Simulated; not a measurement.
# As2Mg2Na2NBa2H, r2SCAN: a self-consistent calculation at fixed positions

Program: an electronic-structure code (development build), plane waves with its own PAW datasets. The cell is a stack of two films. It was generated, and needn't be a real material.

## Input

Lengths are in Å, energies in eV and positions fractional. Keys for the starting density, mixing and convergence are left out.

```yaml
crystal:
  lattice:
    - [7.186222, 0.161138, -0.108424]
    - [0.094836, 4.033898, 0.034307]
    - [-0.121622, 0.065388, 7.990308]
  atoms:
    - { symbol: As, position: [0.859237, 0.73497, 0.411396] }
    - { symbol: As, position: [0.384662, 0.173488, 0.157145] }
    - { symbol: Mg, position: [0.631367, 0.234194, 0.427389] }
    - { symbol: Mg, position: [0.675755, 0.737498, 0.145217] }
    - { symbol: Na, position: [0.285999, 0.684134, 0.390803] }
    - { symbol: Na, position: [0.020497, 0.1671, 0.110234] }
    - { symbol: "N", position: [0.550324, 0.584745, 0.68124] }
    - { symbol: Ba, position: [0.715485, 0.092578, 0.86071] }
    - { symbol: Ba, position: [0.272054, 0.632732, 0.868882] }
    - { symbol: H, position: [0.019075, 0.004949, 0.673689] }
kpoints:
  mp_grid: { grid: [3, 5, 3], shift: [0.0, 0.0, 0.0] }
magnetization:
  spin_polarized: false
scf:
  occupations: { method: fermi_dirac }
  lower_state_search: "off"
hamiltonian:
  pseudopotentials: { kind: paw }
  xc: r2scan
basis:
  ecutwfc: 500
```

## Result

- Free energy: -28889.6045 eV per cell, -2888.9604 eV per atom (its zero depends on the PAW datasets)
- Energy extrapolated to zero smearing: -28889.5784 eV per cell
- Valence electrons: 94
- k-points at the start of the run: 23
- Spin: not polarised

Electrons near each atom are the smooth valence density's integral over a sphere (radii in Å: As 1.40, Mg 1.40, Na 1.40, N 1.02, Ba 1.40, H 0.66). The spheres may overlap, only waves up to 11 Å⁻¹ are summed, and the values aren't ionic charges.

| Atom | Electrons |
|---|---|
| As 1 | 14.04 |
| As 2 | 14.27 |
| Mg 3 | 8.94 |
| Mg 4 | 9.15 |
| Na 5 | 8.28 |
| Na 6 | 8.40 |
| N 7 | 4.56 |
| Ba 8 | 7.48 |
| Ba 9 | 7.47 |
| H 10 | 0.58 |

Long-wave Fourier components of the smooth valence density, as its integral over the cell times exp(-iG·r), in electrons:

| h k l | d, Å | Re | Im |
|---|---|---|---|
| 0 0 1 | 7.987 | 1.50 | -23.7 |
| 1 0 0 | 7.178 | -12.0 | 8.57 |
| 1 0 -1 | 5.423 | -2.65 | -10.8 |
| 1 0 1 | 5.258 | -2.39 | -9.50 |
| 0 1 0 | 4.030 | 3.36 | 4.86 |
| 0 0 2 | 3.993 | 1.33 | 4.52 |
| 0 1 1 | 3.624 | 7.16 | -19.4 |
| 2 0 0 | 3.589 | -9.91 | 6.67 |
| 1 1 0 | 3.586 | -2.77 | 10.5 |
| 0 1 -1 | 3.573 | 11.0 | -7.62 |
| 1 0 -2 | 3.536 | 13.0 | 0.10 |
| 1 -1 0 | 3.447 | 8.97 | -3.34 |
| 1 0 2 | 3.445 | 1.51 | 11.0 |
| 2 0 -1 | 3.312 | -6.62 | -4.38 |

This state isn't known to be the ground state.
